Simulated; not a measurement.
# InSiTe3, a composed functional: a self-consistent calculation at fixed positions

Program: an electronic-structure code (development build), plane waves with its own PAW datasets. The cell is strained, with displaced atoms. It was generated, and needn't be a real material.

## Input

Lengths are in Å, energies in eV and positions fractional. Keys for the starting density, mixing and convergence are left out.

```yaml
crystal:
  lattice:
    - [3.5607, 6.192726, -0.008678]
    - [-3.566026, 6.195801, -0.023236]
    - [0.01468, -0.01858, 7.19214]
  atoms:
    - { symbol: In, position: [0.338066, 0.31646, 0.514587] }
    - { symbol: Si, position: [0.998608, 0.997906, 0.368058] }
    - { symbol: Te, position: [0.962427, 0.687109, 0.205493] }
    - { symbol: Te, position: [0.363858, 0.023137, 0.195549] }
    - { symbol: Te, position: [0.666638, 0.337345, 0.235305] }
kpoints:
  mp_grid: { grid: [3, 3, 3], shift: [0.5, 0.0, 0.5] }
magnetization:
  spin_polarized: false
scf:
  occupations: { method: fermi_dirac }
  lower_state_search: "off"
hamiltonian:
  pseudopotentials: { kind: paw }
  xc:
    exchange: { pbe: { weight: 1.0, kappa: 0.954, mu: 0.102 } }
    correlation: pbe
basis:
  ecutwfc: 420
```

## Result

- Free energy: -26724.3272 eV per cell, -5344.8654 eV per atom (its zero depends on the PAW datasets)
- Energy extrapolated to zero smearing: -26724.2236 eV per cell
- Valence electrons: 65
- k-points at the start of the run: 14
- Spin: not polarised

Electrons near each atom are the smooth valence density's integral over a sphere (radii in Å: In 1.40, Si 1.40, Te 1.40). The spheres may overlap, only waves up to 11 Å⁻¹ are summed, and the values aren't ionic charges.

| Atom | Electrons |
|---|---|
| In 1 | 11.27 |
| Si 2 | 2.91 |
| Te 3 | 13.93 |
| Te 4 | 13.89 |
| Te 5 | 13.98 |

Long-wave Fourier components of the smooth valence density, as the integral over the cell of the density times exp(-iG·r), in electrons:

| h k l | d, Å | Re | Im |
|---|---|---|---|
| 0 0 1 | 7.192 | -3.48 | -42.9 |
| 1 1 0 | 6.194 | -8.22 | 11.0 |
| 0 1 0 | 6.180 | -0.49 | -11.1 |
| 1 0 0 | 6.175 | -5.49 | -4.65 |
| 1 1 -1 | 4.705 | -0.91 | -9.63 |
| 0 1 -1 | 4.701 | 5.23 | 13.3 |
| 1 0 1 | 4.687 | 9.31 | 7.21 |
| 1 0 -1 | 4.683 | -1.73 | 6.95 |
| 1 1 1 | 4.681 | 1.11 | -6.80 |
| 0 1 1 | 4.673 | 4.40 | 8.05 |
| 0 0 2 | 3.596 | -19.7 | -14.3 |
| 1 2 0 | 3.574 | -10.4 | -22.3 |
| 2 1 0 | 3.572 | -3.08 | 27.5 |
| 1 -1 0 | 3.563 | -2.52 | -30.1 |

This state isn't known to be the ground state.
